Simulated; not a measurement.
# Pr2O2Br2, PBE +U: a self-consistent calculation at fixed positions

Program: an electronic-structure code (development build), plane waves with its own PAW datasets. The cell matches entry 2232654 of the Crystallography Open Database, at 0.988 times its volume per atom.

## Input

Lengths are in Å, energies in eV and positions fractional. Keys for the starting density, mixing and convergence are left out.

```yaml
crystal:
  lattice:
    - [4.050099, 0.0, 0.0]
    - [0.0, 4.050099, 0.0]
    - [0.0, 0.0, 7.435687]
  atoms:
    - { symbol: Pr, position: [0.25, 0.25, 0.15763], spin: 2, spin_axis: [1.0, 0.0, 0.0] }
    - { symbol: Pr, position: [0.75, 0.75, 0.84237], spin: 2, spin_axis: [-0.5, 0.86602, 0.0] }
    - { symbol: O, position: [0.75, 0.25, 0.0] }
    - { symbol: O, position: [0.25, 0.75, 0.0] }
    - { symbol: Br, position: [0.25, 0.25, 0.64087] }
    - { symbol: Br, position: [0.75, 0.75, 0.35913] }
kpoints:
  mp_grid: { grid: [5, 5, 3], shift: [0.0, 0.0, 0.5] }
magnetization:
  noncollinear: true
  spin_orbit: false
scf:
  occupations: { method: methfessel_paxton, width: 0.0619 }
hamiltonian:
  pseudopotentials: { kind: paw }
  xc: pbe
  hubbard:
    sites: [{ species: Pr, l: f, u_eff: 2.26 }]
    projectors: all-electron-ortho-atomic
basis:
  ecutwfc: 420
```

## Result

- Free energy: -20581.6277 eV per cell, -3430.2713 eV per atom (its zero depends on the PAW datasets)
- Energy extrapolated to zero smearing: -20581.6277 eV per cell
- Valence electrons: 52
- k-points at the start of the run: 50
- Spin: spinor wavefunctions
- Total spin moment of the cell: about (2.0, 3.5, 0.0) μB

Electrons near each atom are the smooth valence density's integral over a sphere (radii in Å: Pr 1.40, O 0.95, Br 1.40). The spheres may overlap, only waves up to 11 Å⁻¹ are summed, and the values aren't ionic charges. The spin moments are the program's own, under a smooth weight round each atom that overlaps its neighbours', so an atom can show some of a neighbour's spin and they needn't add up to the total.

| Atom | Electrons | Spin moment (x, y, z), μB |
|---|---|---|
| Pr 1 | 10.45 | 0.89, 1.62, 0.00 |
| Pr 2 | 10.45 | 0.96, 1.58, 0.00 |
| O 3 | 5.73 | 0.02, 0.03, 0.00 |
| O 4 | 5.73 | 0.02, 0.03, 0.00 |
| Br 5 | 6.13 | 0.00, -0.01, 0.00 |
| Br 6 | 6.13 | 0.00, -0.01, 0.00 |

Eigenvalues of the Hubbard occupation matrices (spin and orbital together):

- Pr 1 4f: 0.01 0.01 0.02 0.02 0.02 0.02 0.02 0.03 0.03 0.03 0.03 0.04 0.99 0.99
- Pr 2 4f: 0.01 0.01 0.02 0.02 0.02 0.02 0.02 0.03 0.03 0.03 0.03 0.04 0.99 0.99

Long-wave Fourier components of the smooth valence density, as its integral over the cell times exp(-iG·r), in electrons:

| h k l | d, Å | Re | Im |
|---|---|---|---|
| 0 0 1 | 7.436 | 15.9 | 0.00 |
| 0 0 2 | 3.718 | 2.87 | 0.00 |
| 0 1 1 | 3.557 | -5.68 | 0.00 |
| 0 1 -1 | 3.557 | 5.68 | 0.00 |
| 1 0 1 | 3.557 | -5.68 | 0.00 |
| 1 0 -1 | 3.557 | 5.68 | 0.00 |
| 1 1 0 | 2.864 | -6.94 | 0.00 |
| 1 -1 0 | 2.864 | 6.94 | 0.00 |
| 0 1 2 | 2.739 | -13.7 | 0.00 |
| 0 1 -2 | 2.739 | 13.7 | 0.00 |
| 1 0 2 | 2.739 | -13.7 | 0.00 |
| 1 0 -2 | 2.739 | 13.7 | 0.00 |
| 1 1 1 | 2.672 | 6.05 | 0.00 |
| 1 1 -1 | 2.672 | 6.05 | 0.00 |

This state isn't known to be the ground state. An open f shell has many self-consistent states, and a run often ends in a higher one.
